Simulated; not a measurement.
# Mg2Co4O8, PBE +U: a self-consistent calculation at fixed positions

Program: an electronic-structure code (development build), plane waves with its own PAW datasets. The cell is a known structure type with other elements put in, at an estimated volume. It was generated, and needn't be a real material.

## Input

Lengths are in Å, energies in eV and positions fractional. Keys for the starting density, mixing and convergence are left out.

```yaml
crystal:
  lattice:
    - [0.0, 4.17486611, 4.17486611]
    - [4.17486611, 0.0, 4.17486611]
    - [4.17486611, 4.17486611, 0.0]
  atoms:
    - { symbol: Mg, position: [0.125, 0.125, 0.125] }
    - { symbol: Mg, position: [0.875, 0.875, 0.875] }
    - { symbol: Co, position: [0.5, 0.5, 0.5], spin: 3.0 }
    - { symbol: Co, position: [0.0, 0.5, 0.5], spin: -3.0 }
    - { symbol: Co, position: [0.5, 0.5, 0.0], spin: 3.0 }
    - { symbol: Co, position: [0.5, 0.0, 0.5], spin: -3.0 }
    - { symbol: O, position: [0.2615, 0.2615, 0.2615] }
    - { symbol: O, position: [0.2845, 0.7385, 0.7385] }
    - { symbol: O, position: [0.2615, 0.2615, 0.7155] }
    - { symbol: O, position: [0.7385, 0.2845, 0.7385] }
    - { symbol: O, position: [0.7155, 0.2615, 0.2615] }
    - { symbol: O, position: [0.7385, 0.7385, 0.7385] }
    - { symbol: O, position: [0.2615, 0.7155, 0.2615] }
    - { symbol: O, position: [0.7385, 0.7385, 0.2845] }
kpoints:
  mp_grid: { grid: [4, 4, 4], shift: [0.0, 0.0, 0.0] }
magnetization:
  spin_polarized: true
scf:
  occupations: { method: fermi_dirac, width: 0.0112 }
hamiltonian:
  pseudopotentials: { kind: paw }
  xc: pbe
  hubbard:
    projectors: all-electron-ortho-atomic
    sites: [{ species: Co, l: d, u: 6.95, j: 0.51 }]
basis:
  ecutwfc: 420
```

## Result

- Free energy: -28881.1693 eV per cell, -2062.9407 eV per atom (its zero depends on the PAW datasets)
- Energy extrapolated to zero smearing: -28881.1693 eV per cell
- Valence electrons: 136
- k-points at the start of the run: 36 (the crystal's symmetry wasn't imposed)
- Spin: collinear, with every site's spin moment under 0.01 μB

Electrons near each atom are the smooth valence density's integral over a sphere (radii in Å: Mg 1.40, Co 1.39, O 0.95). The spheres may overlap, only waves up to 11 Å⁻¹ are summed, and the values aren't ionic charges.

| Atom | Electrons |
|---|---|
| Mg 1 | 9.68 |
| Mg 2 | 9.68 |
| Co 3 | 17.09 |
| Co 4 | 17.09 |
| Co 5 | 17.09 |
| Co 6 | 17.09 |
| O 7 | 5.70 |
| O 8 | 5.70 |
| O 9 | 5.70 |
| O 10 | 5.70 |
| O 11 | 5.70 |
| O 12 | 5.70 |
| O 13 | 5.70 |
| O 14 | 5.70 |

Long-wave Fourier components of the smooth valence density, as its integral over the cell times exp(-iG·r), in electrons:

| h k l | d, Å | Re | Im |
|---|---|---|---|
| 0 0 1 | 4.821 | -22.3 | 0.00 |
| 0 1 0 | 4.821 | -22.3 | 0.00 |
| 1 0 0 | 4.821 | -22.3 | 0.00 |
| 1 1 1 | 4.821 | 22.3 | 0.00 |
| 0 1 -1 | 2.952 | 14.8 | 0.00 |
| 1 0 -1 | 2.952 | 14.8 | 0.00 |
| 1 1 2 | 2.952 | -14.8 | 0.00 |
| 1 -1 0 | 2.952 | 14.8 | 0.00 |
| 1 2 1 | 2.952 | -14.8 | 0.00 |
| 2 1 1 | 2.952 | -14.8 | 0.00 |
| 0 1 2 | 2.518 | -30.7 | 0.00 |
| 0 2 1 | 2.518 | -30.7 | 0.00 |
| 1 0 2 | 2.518 | -30.7 | 0.00 |
| 1 1 -1 | 2.518 | 30.7 | 0.00 |

This state isn't known to be the ground state.
